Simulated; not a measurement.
# Cu6P2S8, PBE: a self-consistent calculation at fixed positions

Program: an electronic-structure code (development build), plane waves with its own PAW datasets. The cell is a known structure type with other elements put in, then strained and with its atoms displaced. It was generated, and needn't be a real material.

## Input

Lengths are in Å, energies in eV and positions fractional. Keys for the starting density, mixing and convergence are left out.

```yaml
crystal:
  lattice:
    - [7.366443, -0.022634, -0.019902]
    - [-0.019588, 6.322166, -0.015516]
    - [-0.016499, -0.014864, 6.101377]
  atoms:
    - { symbol: Cu, position: [0.005638, 0.18171, 0.521491] }
    - { symbol: Cu, position: [0.506672, 0.860603, 0.964406] }
    - { symbol: Cu, position: [0.226221, 0.355207, 0.02432] }
    - { symbol: Cu, position: [0.250342, 0.613761, 0.493507] }
    - { symbol: Cu, position: [0.723556, 0.297285, 0.039082] }
    - { symbol: Cu, position: [0.771025, 0.648445, 0.473606] }
    - { symbol: P, position: [0.005552, 0.896383, 0.052972] }
    - { symbol: P, position: [0.492177, 0.149154, 0.531284] }
    - { symbol: S, position: [0.962437, 0.874793, 0.405366] }
    - { symbol: S, position: [0.49266, 0.194127, 0.869078] }
    - { symbol: S, position: [0.981922, 0.194134, 0.901889] }
    - { symbol: S, position: [0.510902, 0.865496, 0.329288] }
    - { symbol: S, position: [0.213005, 0.318608, 0.389432] }
    - { symbol: S, position: [0.235124, 0.699502, 0.917323] }
    - { symbol: S, position: [0.744293, 0.307417, 0.383582] }
    - { symbol: S, position: [0.750409, 0.639708, 0.853071] }
kpoints:
  mp_grid: { grid: [3, 3, 3], shift: [0.5, 0.0, 0.5] }
magnetization:
  spin_polarized: false
scf:
  occupations: { method: fermi_dirac }
  lower_state_search: "off"
hamiltonian:
  pseudopotentials: { kind: paw }
  xc: pbe
basis:
  ecutwfc: 420
```

## Result

- Free energy: -48478.8229 eV per cell, -3029.9264 eV per atom (its zero depends on the PAW datasets)
- Energy extrapolated to zero smearing: -48478.7761 eV per cell
- Valence electrons: 172
- k-points at the start of the run: 14
- Spin: not polarised

Electrons near each atom are the smooth valence density's integral over a sphere (radii in Å: Cu 1.40, P 1.39, S 1.32). The spheres may overlap, only waves up to 11 Å⁻¹ are summed, and the values aren't ionic charges.

| Atom | Electrons |
|---|---|
| Cu 1 | 19.48 |
| Cu 2 | 18.88 |
| Cu 3 | 18.83 |
| Cu 4 | 18.61 |
| Cu 5 | 19.18 |
| Cu 6 | 18.92 |
| P 7 | 4.68 |
| P 8 | 4.77 |
| S 9 | 5.72 |
| S 10 | 5.74 |
| S 11 | 5.65 |
| S 12 | 5.42 |
| S 13 | 5.99 |
| S 14 | 5.39 |
| S 15 | 5.60 |
| S 16 | 5.24 |

Long-wave Fourier components of the smooth valence density, as the integral over the cell of the density times exp(-iG·r), in electrons:

| h k l | d, Å | Re | Im |
|---|---|---|---|
| 1 0 0 | 7.366 | 3.38 | 1.67 |
| 0 1 0 | 6.322 | -14.3 | -10.9 |
| 0 0 1 | 6.101 | -0.16 | -5.53 |
| 1 -1 0 | 4.812 | -5.07 | 30.0 |
| 1 1 0 | 4.783 | -6.12 | -14.0 |
| 1 0 -1 | 4.711 | -33.5 | 2.31 |
| 1 0 1 | 4.686 | -27.5 | -3.13 |
| 0 1 -1 | 4.401 | 12.7 | -24.4 |
| 0 1 1 | 4.380 | 6.60 | -14.6 |
| 1 -1 1 | 3.779 | -22.0 | 0.53 |
| 1 -1 -1 | 3.778 | -17.5 | 2.43 |
| 1 1 -1 | 3.777 | -11.1 | 4.18 |
| 1 1 1 | 3.751 | -2.49 | 0.41 |
| 2 0 0 | 3.683 | -25.0 | -8.24 |

This state isn't known to be the ground state.
